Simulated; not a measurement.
# C8O16Rb8, r2SCAN: a self-consistent calculation at fixed positions

Program: an electronic-structure code (development build), plane waves with its own PAW datasets. The cell is a slab in vacuum. It was generated, and needn't be a real material.

## Input

Lengths are in Å, energies in eV and positions fractional. Keys for the starting density, mixing and convergence are left out.

```yaml
crystal:
  lattice:
    - [10.932948, 0.0, 0.0]
    - [0.282719, 6.472649, 0.0]
    - [0.0, 0.0, 14.362781]
  atoms:
    - { symbol: C, position: [0.44405, 0.056056, 0.063351] }
    - { symbol: C, position: [0.457129, 0.014343, 0.313739] }
    - { symbol: C, position: [0.56277, 0.927981, 0.062635] }
    - { symbol: C, position: [0.579857, 0.886208, 0.321244] }
    - { symbol: C, position: [0.947972, 0.427651, 0.064483] }
    - { symbol: C, position: [0.957379, 0.393642, 0.321466] }
    - { symbol: C, position: [0.064475, 0.560902, 0.065032] }
    - { symbol: C, position: [0.082026, 0.514974, 0.319567] }
    - { symbol: O, position: [0.456126, 0.253852, 0.062487] }
    - { symbol: O, position: [0.465742, 0.217494, 0.314007] }
    - { symbol: O, position: [0.556757, 0.740501, 0.066037] }
    - { symbol: O, position: [0.562696, 0.697498, 0.323917] }
    - { symbol: O, position: [0.956828, 0.232343, 0.062603] }
    - { symbol: O, position: [0.976117, 0.203188, 0.318968] }
    - { symbol: O, position: [0.050644, 0.746932, 0.065901] }
    - { symbol: O, position: [0.067898, 0.727795, 0.318227] }
    - { symbol: O, position: [0.351137, 0.965217, 0.065481] }
    - { symbol: O, position: [0.367408, 0.937492, 0.317913] }
    - { symbol: O, position: [0.654104, 0.029441, 0.063011] }
    - { symbol: O, position: [0.668499, 0.996055, 0.318818] }
    - { symbol: O, position: [0.851227, 0.52309, 0.058196] }
    - { symbol: O, position: [0.867049, 0.48192, 0.319962] }
    - { symbol: O, position: [0.156677, 0.467091, 0.065501] }
    - { symbol: O, position: [0.172782, 0.427811, 0.320127] }
    - { symbol: Rb, position: [0.361583, 0.563022, 0.194725] }
    - { symbol: Rb, position: [0.372297, 0.526221, 0.449896] }
    - { symbol: Rb, position: [0.655869, 0.385213, 0.193074] }
    - { symbol: Rb, position: [0.669213, 0.368317, 0.441167] }
    - { symbol: Rb, position: [0.855034, 0.881243, 0.192743] }
    - { symbol: Rb, position: [0.874705, 0.858931, 0.445586] }
    - { symbol: Rb, position: [0.170248, 0.067639, 0.188399] }
    - { symbol: Rb, position: [0.176284, 0.04363, 0.447231] }
kpoints:
  mp_grid: { grid: [2, 3, 1], shift: [0.5, 0.5, 0.0] }
magnetization:
  spin_polarized: false
scf:
  occupations: { method: fermi_dirac }
  lower_state_search: "off"
hamiltonian:
  pseudopotentials: { kind: paw }
  xc: r2scan
basis:
  ecutwfc: 500
```

## Result

- Free energy: -37332.7521 eV per cell, -1166.6485 eV per atom (its zero depends on the PAW datasets)
- Energy extrapolated to zero smearing: -37332.5671 eV per cell
- Valence electrons: 200
- k-points at the start of the run: 3
- Spin: not polarised

Electrons near each atom are the smooth valence density's integral over a sphere (radii in Å: C 1.06, O 0.95, Rb 1.40). The spheres may overlap, only waves up to 11 Å⁻¹ are summed, and the values aren't ionic charges.

| Atom | Electrons |
|---|---|
| C 1 | 5.80 |
| C 2 | 6.06 |
| C 3 | 6.01 |
| C 4 | 5.80 |
| C 5 | 5.80 |
| C 6 | 6.32 |
| C 7 | 6.31 |
| C 8 | 5.81 |
| O 9 | 5.87 |
| O 10 | 5.90 |
| O 11 | 6.00 |
| O 12 | 6.00 |
| O 13 | 5.91 |
| O 14 | 6.02 |
| O 15 | 6.03 |
| O 16 | 5.81 |
| O 17 | 6.05 |
| O 18 | 6.23 |
| O 19 | 6.00 |
| O 20 | 6.03 |
| O 21 | 6.01 |
| O 22 | 6.23 |
| O 23 | 6.12 |
| O 24 | 6.22 |
| Rb 25 | 7.46 |
| Rb 26 | 7.45 |
| Rb 27 | 7.46 |
| Rb 28 | 7.46 |
| Rb 29 | 7.46 |
| Rb 30 | 7.45 |
| Rb 31 | 7.47 |
| Rb 32 | 7.45 |

Long-wave Fourier components of the smooth valence density, as its integral over the cell times exp(-iG·r), in electrons:

| h k l | d, Å | Re | Im |
|---|---|---|---|
| 0 0 1 | 14.363 | 12.6 | -125 |
| 1 0 0 | 10.922 | -1.28 | -1.10 |
| 1 0 1 | 8.694 | -0.79 | 1.62 |
| 1 0 -1 | 8.694 | 0.77 | -0.71 |
| 0 0 2 | 7.181 | 3.86 | 1.92 |
| 0 1 0 | 6.473 | -0.31 | -1.33 |
| 1 0 2 | 6.001 | 0.18 | 0.84 |
| 1 0 -2 | 6.001 | 1.89 | 0.10 |
| 0 1 1 | 5.901 | -0.11 | 0.07 |
| 0 1 -1 | 5.901 | 1.70 | 0.23 |
| 1 1 0 | 5.678 | -19.1 | 0.23 |
| 1 -1 0 | 5.465 | -16.4 | -0.30 |
| 2 0 0 | 5.461 | 23.1 | -2.45 |
| 1 1 1 | 5.280 | -19.6 | 12.2 |

This state isn't known to be the ground state.
